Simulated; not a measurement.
# Cu4S8Yb4, PBE: a self-consistent calculation at fixed positions

Program: an electronic-structure code (development build), plane waves with its own PAW datasets. The cell is strained, with displaced atoms. It was generated, and needn't be a real material.

## Input

Lengths are in Å, energies in eV and positions fractional. Keys for the starting density, mixing and convergence are left out.

```yaml
crystal:
  lattice:
    - [13.549435, 0.038737, 0.148265]
    - [0.011513, 4.005812, 0.011514]
    - [0.070149, 0.01833, 6.478977]
  atoms:
    - { symbol: Cu, position: [0.444003, 0.261754, 0.395502] }
    - { symbol: Cu, position: [0.053495, 0.734471, 0.895344] }
    - { symbol: Cu, position: [0.948223, 0.247136, 0.105613] }
    - { symbol: Cu, position: [0.549204, 0.731767, 0.599535] }
    - { symbol: S, position: [0.290466, 0.270689, 0.236956] }
    - { symbol: S, position: [0.213678, 0.755879, 0.719519] }
    - { symbol: S, position: [0.792683, 0.243304, 0.278248] }
    - { symbol: S, position: [0.711128, 0.745209, 0.774549] }
    - { symbol: Yb, position: [0.136509, 0.245515, 0.502055] }
    - { symbol: Yb, position: [0.361002, 0.745601, 0.986235] }
    - { symbol: Yb, position: [0.638926, 0.25521, 0.000973] }
    - { symbol: Yb, position: [0.864478, 0.764208, 0.513367] }
    - { symbol: S, position: [0.458852, 0.237361, 0.760212] }
    - { symbol: S, position: [0.044757, 0.749439, 0.258096] }
    - { symbol: S, position: [0.962177, 0.254127, 0.732149] }
    - { symbol: S, position: [0.539212, 0.750845, 0.245328] }
kpoints:
  mp_grid: { grid: [2, 5, 3], shift: [0.5, 0.5, 0.5] }
magnetization:
  spin_polarized: false
scf:
  occupations: { method: fermi_dirac }
  lower_state_search: "off"
hamiltonian:
  pseudopotentials: { kind: paw }
  xc: pbe
basis:
  ecutwfc: 420
```

## Result

- Free energy: -88915.5108 eV per cell, -5557.2194 eV per atom (its zero depends on the PAW datasets)
- Energy extrapolated to zero smearing: -88915.0783 eV per cell
- Valence electrons: 220
- k-points at the start of the run: 15
- Spin: not polarised

Electrons near each atom are the smooth valence density's integral over a sphere (radii in Å: Cu 1.40, S 1.32, Yb 1.40). The spheres may overlap, only waves up to 11 Å⁻¹ are summed, and the values aren't ionic charges.

| Atom | Electrons |
|---|---|
| Cu 1 | 18.40 |
| Cu 2 | 18.35 |
| Cu 3 | 18.34 |
| Cu 4 | 18.38 |
| S 5 | 5.39 |
| S 6 | 5.40 |
| S 7 | 5.37 |
| S 8 | 5.41 |
| Yb 9 | 22.01 |
| Yb 10 | 21.99 |
| Yb 11 | 21.99 |
| Yb 12 | 22.00 |
| S 13 | 5.38 |
| S 14 | 5.34 |
| S 15 | 5.38 |
| S 16 | 5.36 |

Long-wave Fourier components of the smooth valence density, as its integral over the cell times exp(-iG·r), in electrons:

| h k l | d, Å | Re | Im |
|---|---|---|---|
| 1 0 0 | 13.547 | 0.63 | -1.40 |
| 2 0 0 | 6.773 | 42.3 | 1.11 |
| 0 0 1 | 6.478 | -1.47 | 3.18 |
| 1 0 1 | 5.894 | -3.70 | 1.14 |
| 1 0 -1 | 5.795 | -4.42 | 0.48 |
| 2 0 1 | 4.733 | 20.2 | -1.82 |
| 2 0 -1 | 4.631 | -23.1 | -0.62 |
| 3 0 0 | 4.516 | 1.05 | -1.38 |
| 0 1 0 | 4.006 | -3.35 | -0.14 |
| 1 1 0 | 3.847 | 4.20 | 1.09 |
| 1 -1 0 | 3.835 | 3.04 | 1.95 |
| 3 0 1 | 3.743 | 91.0 | -1.01 |
| 3 0 -1 | 3.667 | 89.2 | 0.34 |
| 2 1 0 | 3.457 | -22.3 | 2.89 |

This state isn't known to be the ground state.
